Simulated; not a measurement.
# Cs2Sb2F4, r2SCAN: a self-consistent calculation at fixed positions

Program: an electronic-structure code (development build), plane waves with its own PAW datasets. The cell is a known structure type with other elements put in, at an estimated volume. It was generated, and needn't be a real material.

## Input

Lengths are in Å, energies in eV and positions fractional. Keys for the starting density, mixing and convergence are left out.

```yaml
crystal:
  lattice:
    - [4.155875, 5.012511, 0.0]
    - [4.155875, -5.012511, 0.0]
    - [3.022905, 0.0, -4.8565]
  atoms:
    - { symbol: Cs, position: [0.64782, 0.35218, 0.75] }
    - { symbol: Cs, position: [0.35218, 0.64782, 0.25] }
    - { symbol: Sb, position: [0.08025, 0.91975, 0.75] }
    - { symbol: Sb, position: [0.91975, 0.08025, 0.25] }
    - { symbol: F, position: [0.7868, 0.8742, 0.7015] }
    - { symbol: F, position: [0.1258, 0.2132, 0.7985] }
    - { symbol: F, position: [0.2132, 0.1258, 0.2985] }
    - { symbol: F, position: [0.8742, 0.7868, 0.2015] }
kpoints:
  mp_grid: { grid: [3, 3, 4], shift: [0.0, 0.0, 0.0] }
magnetization:
  spin_polarized: false
scf:
  occupations: { method: fermi_dirac }
  lower_state_search: "off"
hamiltonian:
  pseudopotentials: { kind: paw }
  xc: r2scan
basis:
  ecutwfc: 500
```

## Result

- Free energy: -27606.7796 eV per cell, -3450.8474 eV per atom (its zero depends on the PAW datasets)
- Energy extrapolated to zero smearing: -27606.6656 eV per cell
- Valence electrons: 76
- k-points at the start of the run: 14
- Spin: not polarised

Electrons near each atom are the smooth valence density's integral over a sphere (radii in Å: Cs 1.40, Sb 1.40, F 0.96). The spheres may overlap, only waves up to 11 Å⁻¹ are summed, and the values aren't ionic charges.

| Atom | Electrons |
|---|---|
| Cs 1 | 6.69 |
| Cs 2 | 6.69 |
| Sb 3 | 13.24 |
| Sb 4 | 13.24 |
| F 5 | 6.78 |
| F 6 | 6.78 |
| F 7 | 6.78 |
| F 8 | 6.78 |

Long-wave Fourier components of the smooth valence density, as its integral over the cell times exp(-iG·r), in electrons:

| h k l | d, Å | Re | Im |
|---|---|---|---|
| 0 1 0 | 5.770 | 26.5 | 0.00 |
| 1 0 0 | 5.770 | 26.5 | 0.00 |
| 1 -1 0 | 5.013 | 30.9 | 0.00 |
| 1 0 1 | 4.903 | 1.25 | 0.00 |
| 0 1 1 | 4.903 | -1.25 | 0.00 |
| 1 1 0 | 3.528 | 14.9 | 0.00 |
| 1 -1 1 | 3.488 | 12.7 | 0.00 |
| 1 -1 -1 | 3.488 | -12.7 | 0.00 |
| 2 0 1 | 3.149 | 30.6 | 0.00 |
| 0 2 1 | 3.149 | -30.6 | 0.00 |
| 0 1 -1 | 3.112 | -0.67 | 0.00 |
| 1 0 -1 | 3.112 | 0.67 | 0.00 |
| 2 -1 0 | 3.020 | 13.5 | 0.00 |
| 1 -2 0 | 3.020 | 13.5 | 0.00 |

This state isn't known to be the ground state.
